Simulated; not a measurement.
# Cs4Si2As4, a composed functional: a self-consistent calculation at fixed positions

Program: an electronic-structure code (development build), plane waves with its own PAW datasets. The cell matches entry 1008523 of the Crystallography Open Database, at 1.008 times its volume per atom.

## Input

Lengths are in Å, energies in eV and positions fractional. Keys for the starting density, mixing and convergence are left out.

```yaml
crystal:
  lattice:
    - [0.0, 0.0, 6.438125]
    - [7.232862, -3.796187, 3.219062]
    - [7.232862, 3.796187, -3.219062]
  atoms:
    - { symbol: Cs, position: [0.3356, 0.0173, 0.6885] }
    - { symbol: Cs, position: [0.6644, 0.9827, 0.3115] }
    - { symbol: Cs, position: [0.1644, 0.6885, 0.0173] }
    - { symbol: Cs, position: [0.8356, 0.3115, 0.9827] }
    - { symbol: Si, position: [0.25, 0.5, 0.5] }
    - { symbol: Si, position: [0.75, 0.5, 0.5] }
    - { symbol: As, position: [0.3458, 0.7452, 0.4368] }
    - { symbol: As, position: [0.6542, 0.2548, 0.5632] }
    - { symbol: As, position: [0.1542, 0.4368, 0.7452] }
    - { symbol: As, position: [0.8458, 0.5632, 0.2548] }
kpoints:
  mp_grid: { grid: [4, 3, 3], shift: [0.0, 0.0, 0.0] }
magnetization:
  spin_polarized: false
scf:
  occupations: { method: gaussian, width: 0.0236 }
  lower_state_search: "off"
hamiltonian:
  pseudopotentials: { kind: paw }
  xc:
    exchange: { pbe: { weight: 1.0, kappa: 0.8, mu: 0.1699 } }
    correlation: pbesol
basis:
  ecutwfc: 420
```

## Result

- Free energy: -43144.7975 eV per cell, -4314.4797 eV per atom (its zero depends on the PAW datasets)
- Energy extrapolated to zero smearing: -43144.7975 eV per cell
- Valence electrons: 104
- k-points at the start of the run: 14
- Spin: not polarised

Electrons near each atom are the smooth valence density's integral over a sphere (radii in Å: Cs 1.40, Si 1.40, As 1.40). The spheres may overlap, only waves up to 11 Å⁻¹ are summed, and the values aren't ionic charges.

| Atom | Electrons |
|---|---|
| Cs 1 | 6.70 |
| Cs 2 | 6.70 |
| Cs 3 | 6.70 |
| Cs 4 | 6.70 |
| Si 5 | 3.49 |
| Si 6 | 3.49 |
| As 7 | 14.17 |
| As 8 | 14.17 |
| As 9 | 14.17 |
| As 10 | 14.17 |

Long-wave Fourier components of the smooth valence density, as its integral over the cell times exp(-iG·r), in electrons:

| h k l | d, Å | Re | Im |
|---|---|---|---|
| 0 1 1 | 7.233 | 21.8 | 0.00 |
| 0 0 1 | 6.723 | -23.9 | 0.00 |
| 0 1 0 | 6.723 | -23.9 | 0.00 |
| 0 1 2 | 4.070 | -8.80 | 0.00 |
| 0 2 1 | 4.070 | -8.80 | 0.00 |
| 1 0 -2 | 4.063 | -20.3 | 0.00 |
| 1 2 0 | 4.063 | 20.3 | 0.00 |
| 1 1 1 | 4.063 | -20.3 | 0.00 |
| 1 -1 -1 | 4.063 | 20.3 | 0.00 |
| 0 1 -1 | 3.796 | -21.5 | 0.00 |
| 0 2 2 | 3.616 | -40.5 | 0.00 |
| 0 0 2 | 3.361 | -2.08 | 0.00 |
| 0 2 0 | 3.361 | -2.08 | 0.00 |
| 2 1 -1 | 3.219 | 54.0 | 0.00 |

This state isn't known to be the ground state.
